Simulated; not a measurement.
# Sb2Rh6, PBE0: a self-consistent calculation at fixed positions

Program: an electronic-structure code (development build), plane waves with its own PAW datasets. The cell is a known structure type with other elements put in, then strained and with its atoms displaced. It was generated, and needn't be a real material.

## Input

Lengths are in Å, energies in eV and positions fractional. Keys for the starting density, mixing and convergence are left out.

```yaml
crystal:
  lattice:
    - [2.981074, 5.208038, 0.028346]
    - [-2.976192, 5.205219, 0.04137]
    - [-0.010384, 0.032091, 4.790223]
  atoms:
    - { symbol: Sb, position: [0.315662, 0.339411, 0.244464] }
    - { symbol: Sb, position: [0.690895, 0.655917, 0.781921] }
    - { symbol: Rh, position: [0.83322, 0.838232, 0.255061] }
    - { symbol: Rh, position: [0.176732, 0.651375, 0.744433] }
    - { symbol: Rh, position: [0.312494, 0.845887, 0.268858] }
    - { symbol: Rh, position: [0.16145, 0.174365, 0.752714] }
    - { symbol: Rh, position: [0.876117, 0.324258, 0.257617] }
    - { symbol: Rh, position: [0.697458, 0.133498, 0.748772] }
kpoints:
  mp_grid: { grid: [2, 2, 3], shift: [0, 0, 0] }
magnetization:
  spin_polarized: false
scf:
  occupations: { method: fermi_dirac }
hamiltonian:
  pseudopotentials: { kind: paw }
  xc: pbe0
basis:
  ecutwfc: 420
```

## Result

The hybrid ran on the mesh above. Its free energy and density were then corrected to a 4×4×4 mesh, by adding the change that a PBE run showed between the two meshes.

- Free energy: -51400.3566 eV per cell, -6425.0446 eV per atom (its zero depends on the PAW datasets)
- Valence electrons: 132
- k-points at the start of the run: 8
- Spin: not polarised

Electrons near each atom are the smooth valence density's integral over a sphere (radii in Å: Sb 1.40, Rh 1.40). The spheres may overlap, only waves up to 11 Å⁻¹ are summed, and the values aren't ionic charges.

| Atom | Electrons |
|---|---|
| Sb 1 | 12.96 |
| Sb 2 | 12.93 |
| Rh 3 | 16.04 |
| Rh 4 | 16.04 |
| Rh 5 | 16.00 |
| Rh 6 | 16.07 |
| Rh 7 | 16.10 |
| Rh 8 | 15.99 |

Long-wave Fourier components of the smooth valence density, as its integral over the cell times exp(-iG·r), in electrons:

| h k l | d, Å | Re | Im |
|---|---|---|---|
| 1 1 0 | 5.206 | -1.87 | -0.09 |
| 1 0 0 | 5.173 | 12.1 | -2.04 |
| 0 1 0 | 5.169 | 3.96 | -0.74 |
| 0 0 1 | 4.790 | -0.38 | -0.11 |
| 1 1 1 | 3.549 | -8.04 | 0.33 |
| 0 1 1 | 3.532 | 1.04 | -1.38 |
| 1 0 1 | 3.520 | -1.62 | 0.47 |
| 1 0 -1 | 3.510 | -0.27 | 3.99 |
| 1 1 -1 | 3.502 | 3.13 | -1.44 |
| 0 1 -1 | 3.495 | -4.52 | 1.17 |
| 2 1 0 | 3.000 | -5.04 | -5.69 |
| 1 2 0 | 2.998 | -3.80 | 3.88 |
| 1 -1 0 | 2.979 | -2.32 | 7.67 |
| 2 2 0 | 2.603 | -36.6 | 2.26 |

This state isn't known to be the ground state.
